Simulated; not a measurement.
# Si2O8Ni4, r2SCAN: a self-consistent calculation at fixed positions

Program: an electronic-structure code (development build), plane waves with its own PAW datasets. The cell is a known structure type with other elements put in, at an estimated volume. It was generated, and needn't be a real material.

## Input

Lengths are in Å, energies in eV and positions fractional. Keys for the starting density, mixing and convergence are left out.

```yaml
crystal:
  lattice:
    - [0.0, 4.045191, 4.045191]
    - [4.045191, 0.0, 4.045191]
    - [4.045191, 4.045191, 0.0]
  atoms:
    - { symbol: Si, position: [0.0, 0.0, 0.0] }
    - { symbol: Si, position: [0.25, 0.25, 0.25] }
    - { symbol: O, position: [0.375, 0.375, 0.375] }
    - { symbol: O, position: [0.375, 0.875, 0.875] }
    - { symbol: O, position: [0.375, 0.375, 0.875] }
    - { symbol: O, position: [0.875, 0.375, 0.875] }
    - { symbol: O, position: [0.875, 0.375, 0.375] }
    - { symbol: O, position: [0.875, 0.875, 0.875] }
    - { symbol: O, position: [0.375, 0.875, 0.375] }
    - { symbol: O, position: [0.875, 0.875, 0.375] }
    - { symbol: Ni, position: [0.625, 0.625, 0.625] }
    - { symbol: Ni, position: [0.125, 0.625, 0.625] }
    - { symbol: Ni, position: [0.625, 0.625, 0.125] }
    - { symbol: Ni, position: [0.625, 0.125, 0.625] }
kpoints:
  mp_grid: { grid: [4, 4, 4], shift: [0.0, 0.0, 0.0] }
magnetization:
  spin_polarized: false
scf:
  occupations: { method: fermi_dirac }
  lower_state_search: "off"
hamiltonian:
  pseudopotentials: { kind: paw }
  xc: r2scan
basis:
  ecutwfc: 500
```

## Result

- Free energy: -29207.3770 eV per cell, -2086.2412 eV per atom (its zero depends on the PAW datasets)
- Energy extrapolated to zero smearing: -29207.0558 eV per cell
- Valence electrons: 128
- k-points at the start of the run: 8
- Spin: not polarised

Electrons near each atom are the smooth valence density's integral over a sphere (radii in Å: Si 1.40, O 0.95, Ni 1.38). The spheres may overlap, only waves up to 11 Å⁻¹ are summed, and the values aren't ionic charges.

| Atom | Electrons |
|---|---|
| Si 1 | 5.30 |
| Si 2 | 5.30 |
| O 3 | 5.81 |
| O 4 | 5.81 |
| O 5 | 5.81 |
| O 6 | 5.81 |
| O 7 | 5.81 |
| O 8 | 5.81 |
| O 9 | 5.81 |
| O 10 | 5.81 |
| Ni 11 | 17.93 |
| Ni 12 | 17.93 |
| Ni 13 | 17.93 |
| Ni 14 | 17.93 |

Long-wave Fourier components of the smooth valence density, as its integral over the cell times exp(-iG·r), in electrons:

| h k l | d, Å | Re | Im |
|---|---|---|---|
| 0 0 1 | 4.671 | -20.1 | 20.1 |
| 0 1 0 | 4.671 | -20.1 | 20.1 |
| 1 0 0 | 4.671 | -20.1 | 20.1 |
| 1 1 1 | 4.671 | -20.1 | -20.1 |
| 0 1 -1 | 2.860 | 1.40 | 0.00 |
| 1 0 -1 | 2.860 | 1.40 | 0.00 |
| 1 1 2 | 2.860 | 1.40 | 0.00 |
| 1 2 1 | 2.860 | 1.40 | 0.00 |
| 1 -1 0 | 2.860 | 1.40 | 0.00 |
| 2 1 1 | 2.860 | 1.40 | 0.00 |
| 0 1 2 | 2.439 | 17.6 | 17.6 |
| 0 2 1 | 2.439 | 17.6 | 17.6 |
| 1 0 2 | 2.439 | 17.6 | 17.6 |
| 1 1 -1 | 2.439 | 17.6 | -17.6 |

This state isn't known to be the ground state.
